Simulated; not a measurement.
# Al3Sb3Ru4Ca2, a composed functional: a self-consistent calculation at fixed positions

Program: an electronic-structure code (development build), plane waves with its own PAW datasets. The cell is a stack of two films. It was generated, and needn't be a real material.

## Input

Lengths are in Å, energies in eV and positions fractional. Keys for the starting density, mixing and convergence are left out.

```yaml
crystal:
  lattice:
    - [4.830879, 0.117783, -0.122472]
    - [-2.517442, -4.217336, 0.15117]
    - [-0.356879, -0.302605, 13.818722]
  atoms:
    - { symbol: Al, position: [0.918131, 0.803854, 0.089712] }
    - { symbol: Al, position: [0.563172, 0.109929, 0.288298] }
    - { symbol: Al, position: [0.228622, 0.450648, 0.496197] }
    - { symbol: Sb, position: [0.552437, 0.09833, 0.120984] }
    - { symbol: Sb, position: [0.224103, 0.449441, 0.329273] }
    - { symbol: Sb, position: [0.890275, 0.78334, 0.546015] }
    - { symbol: Ru, position: [0.057773, 0.197883, 0.92743] }
    - { symbol: Ru, position: [0.707234, 0.037505, 0.744519] }
    - { symbol: Ru, position: [0.533655, 0.180794, 0.930517] }
    - { symbol: Ru, position: [0.546592, 0.668884, 0.917566] }
    - { symbol: Ca, position: [0.334377, 0.334209, 0.694356] }
    - { symbol: Ca, position: [0.074643, 0.671947, 0.782339] }
kpoints:
  mp_grid: { grid: [5, 4, 2], shift: [0.5, 0.5, 0.0] }
magnetization:
  spin_polarized: false
scf:
  occupations: { method: fermi_dirac }
  lower_state_search: "off"
hamiltonian:
  pseudopotentials: { kind: paw }
  xc: { exchange: r2scan, correlation: pbe }
basis:
  ecutwfc: 500
```

## Result

- Free energy: -48314.3811 eV per cell, -4026.1984 eV per atom (its zero depends on the PAW datasets)
- Energy extrapolated to zero smearing: -48314.2409 eV per cell
- Valence electrons: 138
- k-points at the start of the run: 20
- Spin: not polarised

Electrons near each atom are the smooth valence density's integral over a sphere (radii in Å: Al 1.40, Sb 1.40, Ru 1.40, Ca 1.40). The spheres may overlap, only waves up to 11 Å⁻¹ are summed, and the values aren't ionic charges.

| Atom | Electrons |
|---|---|
| Al 1 | 1.91 |
| Al 2 | 2.09 |
| Al 3 | 2.18 |
| Sb 4 | 13.37 |
| Sb 5 | 13.32 |
| Sb 6 | 13.12 |
| Ru 7 | 15.59 |
| Ru 8 | 15.20 |
| Ru 9 | 15.48 |
| Ru 10 | 15.57 |
| Ca 11 | 8.71 |
| Ca 12 | 8.78 |

Long-wave Fourier components of the smooth valence density, as its integral over the cell times exp(-iG·r), in electrons:

| h k l | d, Å | Re | Im |
|---|---|---|---|
| 0 0 1 | 13.796 | 28.4 | 32.4 |
| 0 0 2 | 6.898 | 2.12 | 21.5 |
| 0 0 3 | 4.599 | 5.31 | 15.3 |
| 1 -1 0 | 4.258 | 4.34 | 15.9 |
| 0 1 0 | 4.152 | 8.97 | -13.6 |
| 1 -1 -1 | 4.146 | -9.47 | -5.53 |
| 1 0 0 | 4.087 | -12.5 | 3.71 |
| 0 1 1 | 4.022 | 9.78 | -10.5 |
| 1 -1 1 | 3.996 | -13.4 | 11.5 |
| 1 0 -1 | 3.942 | -11.1 | 2.61 |
| 0 1 -1 | 3.931 | 17.0 | -27.7 |
| 1 0 1 | 3.896 | -35.0 | 7.15 |
| 1 -1 -2 | 3.734 | 36.8 | -20.6 |
| 0 1 2 | 3.625 | 7.86 | -11.7 |

This state isn't known to be the ground state.
